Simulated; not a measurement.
# Tl8Pd4, a composed functional: a self-consistent calculation at fixed positions

Program: an electronic-structure code (development build), plane waves with its own PAW datasets. The cell is a known structure type with other elements put in, at an estimated volume. It was generated, and needn't be a real material.

## Input

Lengths are in Å, energies in eV and positions fractional. Keys for the starting density, mixing and convergence are left out.

```yaml
crystal:
  lattice:
    - [6.006134, 0.0, 0.0]
    - [0.0, 7.72089, 0.0]
    - [-1.439829, 0.0, 5.997318]
  atoms:
    - { symbol: Tl, position: [0.017, 0.085, 0.269] }
    - { symbol: Tl, position: [0.983, 0.585, 0.231] }
    - { symbol: Tl, position: [0.983, 0.915, 0.731] }
    - { symbol: Tl, position: [0.017, 0.415, 0.769] }
    - { symbol: Tl, position: [0.54, 0.332, 0.263] }
    - { symbol: Tl, position: [0.46, 0.832, 0.237] }
    - { symbol: Tl, position: [0.46, 0.668, 0.737] }
    - { symbol: Tl, position: [0.54, 0.168, 0.763] }
    - { symbol: Pd, position: [0.236, 0.628, 0.997] }
    - { symbol: Pd, position: [0.764, 0.128, 0.503] }
    - { symbol: Pd, position: [0.764, 0.372, 0.003] }
    - { symbol: Pd, position: [0.236, 0.872, 0.497] }
kpoints:
  mp_grid: { grid: [3, 3, 3], shift: [0.5, 0.5, 0.5] }
magnetization:
  spin_polarized: false
scf:
  occupations: { method: fermi_dirac }
  lower_state_search: "off"
hamiltonian:
  pseudopotentials: { kind: paw }
  xc:
    exchange: { pbe: { weight: 1.0, kappa: 0.819, mu: 0.1604 } }
    correlation: lyp
basis:
  ecutwfc: 420
```

## Result

- Free energy: -118320.8369 eV per cell, -9860.0697 eV per atom (its zero depends on the PAW datasets)
- Energy extrapolated to zero smearing: -118320.7609 eV per cell
- Valence electrons: 176
- k-points at the start of the run: 10
- Spin: not polarised

Electrons near each atom are the smooth valence density's integral over a sphere (radii in Å: Tl 1.40, Pd 1.40). The spheres may overlap, only waves up to 11 Å⁻¹ are summed, and the values aren't ionic charges.

| Atom | Electrons |
|---|---|
| Tl 1 | 11.64 |
| Tl 2 | 11.64 |
| Tl 3 | 11.64 |
| Tl 4 | 11.64 |
| Tl 5 | 11.63 |
| Tl 6 | 11.63 |
| Tl 7 | 11.63 |
| Tl 8 | 11.63 |
| Pd 9 | 18.06 |
| Pd 10 | 18.06 |
| Pd 11 | 18.06 |
| Pd 12 | 18.06 |

Long-wave Fourier components of the smooth valence density, as its integral over the cell times exp(-iG·r), in electrons:

| h k l | d, Å | Re | Im |
|---|---|---|---|
| 1 0 0 | 5.840 | 6.69 | 0.00 |
| 0 1 1 | 4.736 | -44.0 | 0.00 |
| 0 1 -1 | 4.736 | -44.0 | 0.00 |
| 1 1 0 | 4.658 | 49.1 | 0.00 |
| 1 -1 0 | 4.658 | -49.1 | 0.00 |
| 1 1 -1 | 4.063 | -0.05 | 0.00 |
| 1 -1 -1 | 4.063 | -0.05 | 0.00 |
| 0 2 0 | 3.860 | -3.21 | 0.00 |
| 1 1 1 | 3.386 | -14.7 | 0.00 |
| 1 -1 1 | 3.386 | -14.7 | 0.00 |
| 0 2 1 | 3.246 | 0.51 | 0.00 |
| 0 2 -1 | 3.246 | -0.51 | 0.00 |
| 1 2 0 | 3.220 | 28.7 | 0.00 |
| 1 -2 0 | 3.220 | 28.7 | 0.00 |

This state isn't known to be the ground state.
